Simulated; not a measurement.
# SbBiFe2O6, PBE: a self-consistent calculation at fixed positions

Program: an electronic-structure code (development build), plane waves with its own PAW datasets. The cell is a crystal's, with a point defect. It was generated, and needn't be a real material.

## Input

Lengths are in Å, energies in eV and positions fractional. Keys for the starting density, mixing and convergence are left out.

```yaml
crystal:
  lattice:
    - [2.846689, 4.89967, -0.001992]
    - [-2.815927, 4.881909, -0.011344]
    - [-2.818424, 1.614993, 4.709042]
  atoms:
    - { symbol: Sb, position: [0.018491, 0.945756, 0.015607] }
    - { symbol: Bi, position: [0.50185, 0.98387, 0.518693] }
    - { symbol: Fe, position: [0.205473, 0.614032, 0.614106] }
    - { symbol: Fe, position: [0.717522, 0.590933, 0.143805] }
    - { symbol: O, position: [0.415017, 0.669891, 0.849618] }
    - { symbol: O, position: [0.919961, 0.544463, 0.838527] }
    - { symbol: O, position: [0.531837, 0.060574, 0.879089] }
    - { symbol: O, position: [0.416174, 0.616726, 0.383448] }
    - { symbol: O, position: [0.041938, 0.483997, 0.406224] }
    - { symbol: O, position: [0.879274, 0.100599, 0.360089] }
kpoints:
  mp_grid: { grid: [4, 5, 4], shift: [0.5, 0.5, 0.0] }
magnetization:
  spin_polarized: false
scf:
  occupations: { method: fermi_dirac }
  lower_state_search: "off"
hamiltonian:
  pseudopotentials: { kind: paw }
  xc: pbe
basis:
  ecutwfc: 420
```

## Result

- Free energy: -31240.0128 eV per cell, -3124.0013 eV per atom (its zero depends on the PAW datasets)
- Energy extrapolated to zero smearing: -31239.8279 eV per cell
- Valence electrons: 98
- k-points at the start of the run: 40
- Spin: not polarised

Electrons near each atom are the smooth valence density's integral over a sphere (radii in Å: Sb 1.40, Bi 1.40, Fe 1.40, O 0.95). The spheres may overlap, only waves up to 11 Å⁻¹ are summed, and the values aren't ionic charges.

| Atom | Electrons |
|---|---|
| Sb 1 | 12.71 |
| Bi 2 | 12.74 |
| Fe 3 | 16.21 |
| Fe 4 | 15.91 |
| O 5 | 5.64 |
| O 6 | 5.57 |
| O 7 | 5.59 |
| O 8 | 5.66 |
| O 9 | 5.57 |
| O 10 | 5.55 |

Long-wave Fourier components of the smooth valence density, as its integral over the cell times exp(-iG·r), in electrons:

| h k l | d, Å | Re | Im |
|---|---|---|---|
| 0 0 1 | 4.716 | -3.32 | 0.33 |
| 1 0 0 | 4.644 | 0.68 | -0.41 |
| 1 1 0 | 4.626 | 1.27 | 0.67 |
| 0 1 1 | 4.613 | 0.65 | 4.08 |
| 1 0 -1 | 4.033 | -8.45 | 20.8 |
| 0 1 0 | 4.029 | -8.02 | 23.9 |
| 1 1 1 | 4.018 | -8.13 | -16.4 |
| 1 0 1 | 2.873 | 21.1 | 12.0 |
| 1 1 -1 | 2.870 | 17.7 | -9.52 |
| 0 1 2 | 2.860 | 26.7 | 10.5 |
| 2 1 0 | 2.833 | 27.5 | -4.19 |
| 1 -1 -1 | 2.831 | 27.6 | -1.96 |
| 1 2 1 | 2.818 | 27.1 | 0.48 |
| 0 1 -1 | 2.453 | 6.87 | 0.37 |

This state isn't known to be the ground state.
